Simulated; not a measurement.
# C2NH7, PBE: a self-consistent calculation at fixed positions

Program: an electronic-structure code (development build), plane waves with its own PAW datasets. The system is an isolated atom, molecule or cluster in a periodic box.

## Input

Lengths are in Å, energies in eV and positions fractional. Keys for the starting density, mixing and convergence are left out.

```yaml
crystal:
  lattice:
    - [14.810054, 0.0, 0.0]
    - [0.0, 14.780996, 0.0]
    - [0.0, 0.0, 14.771219]
  atoms:
    - { symbol: C, position: [0.542656681, 0.469074465, 0.53516971] }
    - { symbol: "N", position: [0.473988774, 0.461639276, 0.464678136] }
    - { symbol: C, position: [0.441532313, 0.560797697, 0.45354699] }
    - { symbol: H, position: [0.561935766, 0.398328543, 0.552817703] }
    - { symbol: H, position: [0.602452995, 0.501843505, 0.526248908] }
    - { symbol: H, position: [0.50795087, 0.485085449, 0.601407796] }
    - { symbol: H, position: [0.51060316, 0.45389421, 0.410909705] }
    - { symbol: H, position: [0.397547005, 0.561282035, 0.398592204] }
    - { symbol: H, position: [0.502487681, 0.601671457, 0.439061042] }
    - { symbol: H, position: [0.405967401, 0.580999562, 0.512666633] }
kpoints:
  mp_grid: { grid: [1, 1, 1], shift: [0.0, 0.0, 0.0] }
magnetization:
  spin_polarized: false
scf:
  occupations: { method: fermi_dirac }
  lower_state_search: "off"
hamiltonian:
  pseudopotentials: { kind: paw }
  xc: pbe
basis:
  ecutwfc: 420
```

## Result

- Free energy: -997.6793 eV per cell, -99.7679 eV per atom (its zero depends on the PAW datasets)
- Energy extrapolated to zero smearing: -997.6793 eV per cell
- Valence electrons: 20
- k-points at the start of the run: 1
- Spin: not polarised

Electrons near each atom are the smooth valence density's integral over a sphere (radii in Å: C 1.06, N 1.02, H 0.66). The spheres may overlap, only waves up to 11 Å⁻¹ are summed, and the values aren't ionic charges.

| Atom | Electrons |
|---|---|
| C 1 | 4.74 |
| N 2 | 5.43 |
| C 3 | 4.64 |
| H 4 | 0.86 |
| H 5 | 0.98 |
| H 6 | 0.84 |
| H 7 | 1.08 |
| H 8 | 0.95 |
| H 9 | 0.86 |
| H 10 | 0.91 |

Long-wave Fourier components of the smooth valence density, as its integral over the cell times exp(-iG·r), in electrons:

| h k l | d, Å | Re | Im |
|---|---|---|---|
| 1 0 0 | 14.810 | -18.5 | -1.29 |
| 0 1 0 | 14.781 | -18.5 | -0.06 |
| 0 0 1 | 14.771 | -18.6 | -1.65 |
| 1 1 0 | 10.462 | 18.3 | 1.33 |
| 1 -1 0 | 10.462 | 15.9 | 0.91 |
| 1 0 1 | 10.459 | 15.9 | 2.67 |
| 1 0 -1 | 10.459 | 18.5 | -0.37 |
| 0 1 1 | 10.448 | 18.0 | 1.57 |
| 0 1 -1 | 10.448 | 16.4 | -1.36 |
| 1 1 1 | 8.537 | -16.4 | -2.66 |
| 1 1 -1 | 8.537 | -17.5 | 0.21 |
| 1 -1 1 | 8.537 | -12.9 | -2.00 |
| 1 -1 -1 | 8.537 | -16.7 | 0.49 |
| 2 0 0 | 7.405 | 14.6 | 2.18 |

This state isn't known to be the ground state.
